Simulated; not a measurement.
# O5Zr4Ge2, r2SCAN: a self-consistent calculation at fixed positions

Program: an electronic-structure code (development build), plane waves with its own PAW datasets. The cell is a crystal's, with a point defect. It was generated, and needn't be a real material.

## Input

Lengths are in Å, energies in eV and positions fractional. Keys for the starting density, mixing and convergence are left out.

```yaml
crystal:
  lattice:
    - [6.108995, -0.026458, 0.058475]
    - [3.077611, -5.384243, 0.048609]
    - [-0.046234, 0.017533, -4.793531]
  atoms:
    - { symbol: O, position: [0.586117, 0.271367, 0.508215] }
    - { symbol: O, position: [0.854704, 0.727272, 0.508823] }
    - { symbol: O, position: [0.15441, 0.272881, 0.998306] }
    - { symbol: Zr, position: [0.497853, 0.671446, 0.440775] }
    - { symbol: Zr, position: [0.487684, 0.3423, 0.942677] }
    - { symbol: Zr, position: [0.838302, 0.653687, 0.949678] }
    - { symbol: Zr, position: [0.160863, 0.336988, 0.4523] }
    - { symbol: Ge, position: [0.142557, 0.004402, 0.882499] }
    - { symbol: Ge, position: [0.863107, 0.991829, 0.380701] }
    - { symbol: O, position: [0.13525, 0.006329, 0.503675] }
    - { symbol: O, position: [0.862702, 0.996043, 0.010597] }
kpoints:
  mp_grid: { grid: [4, 4, 4], shift: [0.5, 0.0, 0.5] }
magnetization:
  spin_polarized: false
scf:
  occupations: { method: gaussian, width: 0.0116 }
  lower_state_search: "off"
hamiltonian:
  pseudopotentials: { kind: paw }
  xc: r2scan
basis:
  ecutwfc: 500
```

## Result

- Free energy: -28228.3309 eV per cell, -2566.2119 eV per atom (its zero depends on the PAW datasets)
- Energy extrapolated to zero smearing: -28228.3307 eV per cell
- Valence electrons: 106
- k-points at the start of the run: 32
- Spin: not polarised

Electrons near each atom are the smooth valence density's integral over a sphere (radii in Å: O 0.95, Zr 1.40, Ge 1.40). The spheres may overlap, only waves up to 11 Å⁻¹ are summed, and the values aren't ionic charges.

| Atom | Electrons |
|---|---|
| O 1 | 5.78 |
| O 2 | 5.82 |
| O 3 | 5.84 |
| Zr 4 | 10.08 |
| Zr 5 | 10.09 |
| Zr 6 | 10.16 |
| Zr 7 | 10.21 |
| Ge 8 | 14.11 |
| Ge 9 | 14.71 |
| O 10 | 5.94 |
| O 11 | 5.91 |

Long-wave Fourier components of the smooth valence density, as its integral over the cell times exp(-iG·r), in electrons:

| h k l | d, Å | Re | Im |
|---|---|---|---|
| 0 1 0 | 5.371 | 12.7 | -4.86 |
| 1 1 0 | 5.329 | 5.74 | 3.70 |
| 1 0 0 | 5.290 | 15.3 | 1.48 |
| 0 0 1 | 4.793 | -5.03 | 0.40 |
| 1 1 -1 | 3.600 | -10.0 | -1.34 |
| 0 1 -1 | 3.589 | -1.35 | -4.25 |
| 1 0 -1 | 3.575 | -3.93 | -3.64 |
| 0 1 1 | 3.563 | 1.27 | -5.60 |
| 1 0 1 | 3.529 | 11.0 | -4.28 |
| 1 1 1 | 3.528 | 3.89 | -2.46 |
| 1 2 0 | 3.100 | 29.6 | -2.85 |
| 1 -1 0 | 3.078 | 35.0 | -4.16 |
| 2 1 0 | 3.054 | -29.5 | -1.38 |
| 0 2 0 | 2.685 | 5.25 | 1.58 |

This state isn't known to be the ground state.
